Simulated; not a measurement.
# O8Ge2Hg4Cd, PBEsol: a self-consistent calculation at fixed positions

Program: an electronic-structure code (development build), plane waves with its own PAW datasets. The cell is a crystal's, with a point defect. It was generated, and needn't be a real material.

## Input

Lengths are in Å, energies in eV and positions fractional. Keys for the starting density, mixing and convergence are left out.

```yaml
crystal:
  lattice:
    - [-3.415649, 5.563305, -0.094415]
    - [3.479152, -0.062763, 5.982744]
    - [3.478004, 5.602163, -0.057245]
  atoms:
    - { symbol: O, position: [0.287435, 0.085162, 0.179561] }
    - { symbol: O, position: [0.805025, 0.084006, 0.260987] }
    - { symbol: O, position: [0.228008, 0.410913, 0.784942] }
    - { symbol: O, position: [0.19025, 0.418421, 0.283982] }
    - { symbol: O, position: [0.724728, 0.929046, 0.809979] }
    - { symbol: O, position: [0.213975, 0.931751, 0.756743] }
    - { symbol: O, position: [0.772478, 0.580471, 0.212771] }
    - { symbol: O, position: [0.8091, 0.571569, 0.739303] }
    - { symbol: Ge, position: [0.127156, 0.235724, 0.131576] }
    - { symbol: Ge, position: [0.862487, 0.743539, 0.881075] }
    - { symbol: Hg, position: [0.466159, 0.25472, 0.430119] }
    - { symbol: Hg, position: [0.781588, 0.230058, 0.82287] }
    - { symbol: Hg, position: [0.549581, 0.75907, 0.565448] }
    - { symbol: Hg, position: [0.220519, 0.765374, 0.170878] }
    - { symbol: Cd, position: [0.978307, 0.49883, 0.066883] }
kpoints:
  mp_grid: { grid: [4, 3, 4], shift: [0.5, 0.5, 0.5] }
magnetization:
  spin_polarized: false
scf:
  occupations: { method: fermi_dirac }
  lower_state_search: "off"
hamiltonian:
  pseudopotentials: { kind: paw }
  xc: pbesol
basis:
  ecutwfc: 420
```

## Result

- Free energy: -75833.7569 eV per cell, -5055.5838 eV per atom (its zero depends on the PAW datasets)
- Energy extrapolated to zero smearing: -75833.7141 eV per cell
- Valence electrons: 176
- k-points at the start of the run: 24
- Spin: not polarised

Electrons near each atom are the smooth valence density's integral over a sphere (radii in Å: O 0.95, Ge 1.40, Hg 1.40, Cd 1.40). The spheres may overlap, only waves up to 11 Å⁻¹ are summed, and the values aren't ionic charges.

| Atom | Electrons |
|---|---|
| O 1 | 5.66 |
| O 2 | 5.71 |
| O 3 | 5.54 |
| O 4 | 5.55 |
| O 5 | 5.62 |
| O 6 | 5.55 |
| O 7 | 6.04 |
| O 8 | 5.63 |
| Ge 9 | 14.67 |
| Ge 10 | 14.29 |
| Hg 11 | 18.57 |
| Hg 12 | 18.54 |
| Hg 13 | 18.47 |
| Hg 14 | 18.59 |
| Cd 15 | 20.34 |

Long-wave Fourier components of the smooth valence density, as its integral over the cell times exp(-iG·r), in electrons:

| h k l | d, Å | Re | Im |
|---|---|---|---|
| 0 1 0 | 5.962 | -12.5 | -1.57 |
| 1 0 1 | 5.581 | 15.1 | -6.52 |
| 0 0 1 | 5.295 | 22.5 | -7.48 |
| 1 -1 0 | 5.291 | -16.4 | -2.25 |
| 0 1 1 | 5.274 | -21.5 | 8.74 |
| 1 0 0 | 5.193 | 13.5 | 4.20 |
| 1 -1 1 | 4.131 | -30.0 | 1.01 |
| 1 1 1 | 4.020 | -5.38 | 0.62 |
| 1 -1 -1 | 3.446 | -11.0 | -8.95 |
| 1 -2 0 | 3.322 | 4.76 | 5.17 |
| 0 1 -1 | 3.303 | 0.55 | -4.97 |
| 0 2 1 | 3.288 | 2.72 | -7.99 |
| 1 1 0 | 3.249 | -21.2 | -3.10 |
| 1 0 2 | 3.187 | -45.4 | -8.41 |

This state isn't known to be the ground state.
